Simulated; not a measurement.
# ErCo5, PBEsol: a self-consistent calculation at fixed positions

Program: an electronic-structure code (development build), plane waves with its own PAW datasets. The cell is a known structure type with other elements put in, at an estimated volume. It was generated, and needn't be a real material.

## Input

Lengths are in Å, energies in eV and positions fractional. Keys for the starting density, mixing and convergence are left out.

```yaml
crystal:
  lattice:
    - [2.429597, 4.208183, 0.0]
    - [-2.429597, 4.208183, 0.0]
    - [0.0, 0.0, 3.901291]
  atoms:
    - { symbol: Er, position: [0.0, 0.0, 0.0] }
    - { symbol: Co, position: [0.5, 0.5, 0.5] }
    - { symbol: Co, position: [0.5, 0.0, 0.5] }
    - { symbol: Co, position: [0.0, 0.5, 0.5] }
    - { symbol: Co, position: [0.3333, 0.3334, 0.0] }
    - { symbol: Co, position: [0.6666, 0.6667, 0.0] }
kpoints:
  mp_grid: { grid: [4, 4, 5], shift: [0.0, 0.0, 0.0] }
magnetization:
  spin_polarized: false
scf:
  occupations: { method: fermi_dirac }
  lower_state_search: "off"
hamiltonian:
  pseudopotentials: { kind: paw }
  xc: pbesol
basis:
  ecutwfc: 420
```

## Result

- Free energy: -37437.1290 eV per cell, -6239.5215 eV per atom (its zero depends on the PAW datasets)
- Energy extrapolated to zero smearing: -37436.6737 eV per cell
- Valence electrons: 107
- k-points at the start of the run: 21
- Spin: not polarised

Electrons near each atom are the smooth valence density's integral over a sphere (radii in Å: Er 1.40, Co 1.39). The spheres may overlap, only waves up to 11 Å⁻¹ are summed, and the values aren't ionic charges.

| Atom | Electrons |
|---|---|
| Er 1 | 20.11 |
| Co 2 | 17.01 |
| Co 3 | 17.01 |
| Co 4 | 17.01 |
| Co 5 | 16.98 |
| Co 6 | 16.98 |

Long-wave Fourier components of the smooth valence density, as its integral over the cell times exp(-iG·r), in electrons:

| h k l | d, Å | Re | Im |
|---|---|---|---|
| 0 1 0 | 4.208 | -11.5 | 0.00 |
| 1 0 0 | 4.208 | -11.5 | 0.00 |
| 1 1 0 | 4.208 | -11.5 | 0.00 |
| 0 0 1 | 3.901 | 2.76 | 0.00 |
| 0 1 1 | 2.861 | 14.0 | 0.00 |
| 0 1 -1 | 2.861 | 14.0 | 0.00 |
| 1 0 1 | 2.861 | 14.0 | 0.00 |
| 1 0 -1 | 2.861 | 14.0 | 0.00 |
| 1 1 1 | 2.861 | 14.1 | 0.00 |
| 1 1 -1 | 2.861 | 14.1 | 0.00 |
| 1 -1 0 | 2.430 | 23.4 | 0.01 |
| 1 2 0 | 2.430 | 23.4 | -0.01 |
| 2 1 0 | 2.430 | 23.4 | 0.01 |
| 0 2 0 | 2.104 | 30.6 | 0.01 |

This state isn't known to be the ground state.
